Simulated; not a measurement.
# Ru3LuB2, r2SCAN: a self-consistent calculation at fixed positions

Program: an electronic-structure code (development build), plane waves with its own PAW datasets. The cell is a known structure type with other elements put in, then strained and with its atoms displaced. It was generated, and needn't be a real material.

## Input

Lengths are in Å, energies in eV and positions fractional. Keys for the starting density, mixing and convergence are left out.

```yaml
crystal:
  lattice:
    - [5.09536, -0.031643, 0.093008]
    - [-2.575084, 4.611899, -0.081179]
    - [0.056346, -0.024256, 3.132335]
  atoms:
    - { symbol: Ru, position: [0.509155, 0.967898, 0.502] }
    - { symbol: Ru, position: [0.515526, 0.532793, 0.493942] }
    - { symbol: Ru, position: [0.001679, 0.512878, 0.469244] }
    - { symbol: Lu, position: [0.987367, 0.01556, 0.112852] }
    - { symbol: B, position: [0.271133, 0.619827, 0.034417] }
    - { symbol: B, position: [0.65415, 0.274619, 0.009704] }
kpoints:
  mp_grid: { grid: [4, 4, 6], shift: [0.5, 0.0, 0.0] }
magnetization:
  spin_polarized: false
scf:
  occupations: { method: fermi_dirac, width: 0.0484 }
  lower_state_search: "off"
hamiltonian:
  pseudopotentials: { kind: paw }
  xc: r2scan
basis:
  ecutwfc: 500
```

## Result

- Free energy: -32729.4328 eV per cell, -5454.9055 eV per atom (its zero depends on the PAW datasets)
- Energy extrapolated to zero smearing: -32729.4200 eV per cell
- Valence electrons: 79
- k-points at the start of the run: 48
- Spin: not polarised

Electrons near each atom are the smooth valence density's integral over a sphere (radii in Å: Ru 1.40, Lu 1.40, B 1.15). The spheres may overlap, only waves up to 11 Å⁻¹ are summed, and the values aren't ionic charges.

| Atom | Electrons |
|---|---|
| Ru 1 | 15.94 |
| Ru 2 | 15.75 |
| Ru 3 | 16.10 |
| Lu 4 | 23.16 |
| B 5 | 3.72 |
| B 6 | 3.11 |

Long-wave Fourier components of the smooth valence density, as its integral over the cell times exp(-iG·r), in electrons:

| h k l | d, Å | Re | Im |
|---|---|---|---|
| 0 1 0 | 4.595 | 6.11 | 3.50 |
| 1 -1 0 | 4.477 | 5.33 | 7.67 |
| 1 0 0 | 4.433 | 6.59 | 3.08 |
| 0 0 1 | 3.131 | -13.7 | -14.2 |
| 1 -2 0 | 2.639 | 9.78 | 5.79 |
| 1 -1 1 | 2.614 | 20.2 | -8.96 |
| 1 1 0 | 2.612 | 8.70 | -1.97 |
| 0 1 -1 | 2.605 | 19.8 | 2.37 |
| 1 0 1 | 2.587 | 20.1 | -12.0 |
| 0 1 1 | 2.569 | 18.2 | -13.4 |
| 2 -1 0 | 2.546 | 8.12 | 1.11 |
| 1 0 -1 | 2.528 | 18.5 | 10.9 |
| 1 -1 -1 | 2.520 | 16.0 | 8.25 |
| 0 2 0 | 2.298 | 33.4 | -4.58 |

This state isn't known to be the ground state.
